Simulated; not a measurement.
# P4Ni4Y2, a composed functional: a self-consistent calculation at fixed positions

Program: an electronic-structure code (development build), plane waves with its own PAW datasets. The cell is a slab in vacuum. It was generated, and needn't be a real material.

## Input

Lengths are in Å, energies in eV and positions fractional. Keys for the starting density, mixing and convergence are left out.

```yaml
crystal:
  lattice:
    - [5.379294, 0.0, 0.0]
    - [-2.390097, 4.681081, 0.0]
    - [0.0, 0.0, 21.31603141]
  atoms:
    - { symbol: P, position: [0.743043, 0.29487, 0.46829835] }
    - { symbol: P, position: [0.236268, 0.760159, 0.59533531] }
    - { symbol: P, position: [0.019239, 0.001003, 0.46901653] }
    - { symbol: P, position: [0.473435, 0.493203, 0.60123909] }
    - { symbol: Ni, position: [0.350166, 0.153123, 0.39876091], spin: 2.0 }
    - { symbol: Ni, position: [0.863335, 0.625376, 0.52743249], spin: 2.0 }
    - { symbol: Ni, position: [0.865631, 0.621638, 0.40028143], spin: 2.0 }
    - { symbol: Ni, position: [0.301835, 0.144429, 0.53511426], spin: 2.0 }
    - { symbol: "Y", position: [0.422484, 0.658367, 0.46262279] }
    - { symbol: "Y", position: [0.834304, 0.127852, 0.59173727] }
kpoints:
  mp_grid: { grid: [4, 4, 1], shift: [0.5, 0.0, 0.0] }
magnetization:
  spin_polarized: true
scf:
  occupations: { method: fermi_dirac }
hamiltonian:
  pseudopotentials: { kind: paw }
  xc: { exchange: r2scan, correlation: pbe }
efield:
  axis: 3
  dipole_correction: true
  amplitude: -0.269
basis:
  ecutwfc: 500
```

## Result

- Free energy: -34137.0755 eV per cell, -3413.7075 eV per atom (its zero depends on the PAW datasets)
- Energy extrapolated to zero smearing: -34136.9976 eV per cell
- Valence electrons: 114
- k-points at the start of the run: 8
- Spin: collinear, with every site's spin moment under 0.01 μB

Electrons near each atom are the smooth valence density's integral over a sphere (radii in Å: P 1.39, Ni 1.38, Y 1.40). The spheres may overlap, only waves up to 11 Å⁻¹ are summed, and the values aren't ionic charges.

| Atom | Electrons |
|---|---|
| P 1 | 5.25 |
| P 2 | 4.73 |
| P 3 | 5.49 |
| P 4 | 4.74 |
| Ni 5 | 17.57 |
| Ni 6 | 18.47 |
| Ni 7 | 17.71 |
| Ni 8 | 18.49 |
| Y 9 | 8.84 |
| Y 10 | 8.82 |

Long-wave Fourier components of the smooth valence density, as its integral over the cell times exp(-iG·r), in electrons:

| h k l | d, Å | Re | Im |
|---|---|---|---|
| 0 0 1 | 21.316 | -101 | -6.95 |
| 0 0 2 | 10.658 | 67.8 | 10.1 |
| 0 0 3 | 7.105 | -27.8 | -6.79 |
| 0 0 4 | 5.329 | -4.75 | -2.97 |
| 1 0 0 | 4.791 | 3.62 | -2.07 |
| 0 1 0 | 4.681 | -3.56 | -2.26 |
| 1 0 1 | 4.674 | -4.46 | 3.08 |
| 1 0 -1 | 4.674 | -2.72 | 0.69 |
| 0 1 1 | 4.572 | 4.69 | 4.46 |
| 0 1 -1 | 4.572 | 1.93 | -1.40 |
| 1 -1 0 | 4.534 | 14.5 | -46.5 |
| 1 -1 1 | 4.435 | -27.9 | 38.8 |
| 1 -1 -1 | 4.435 | 1.33 | 43.7 |
| 1 0 2 | 4.370 | 4.64 | -4.10 |

This state isn't known to be the ground state.
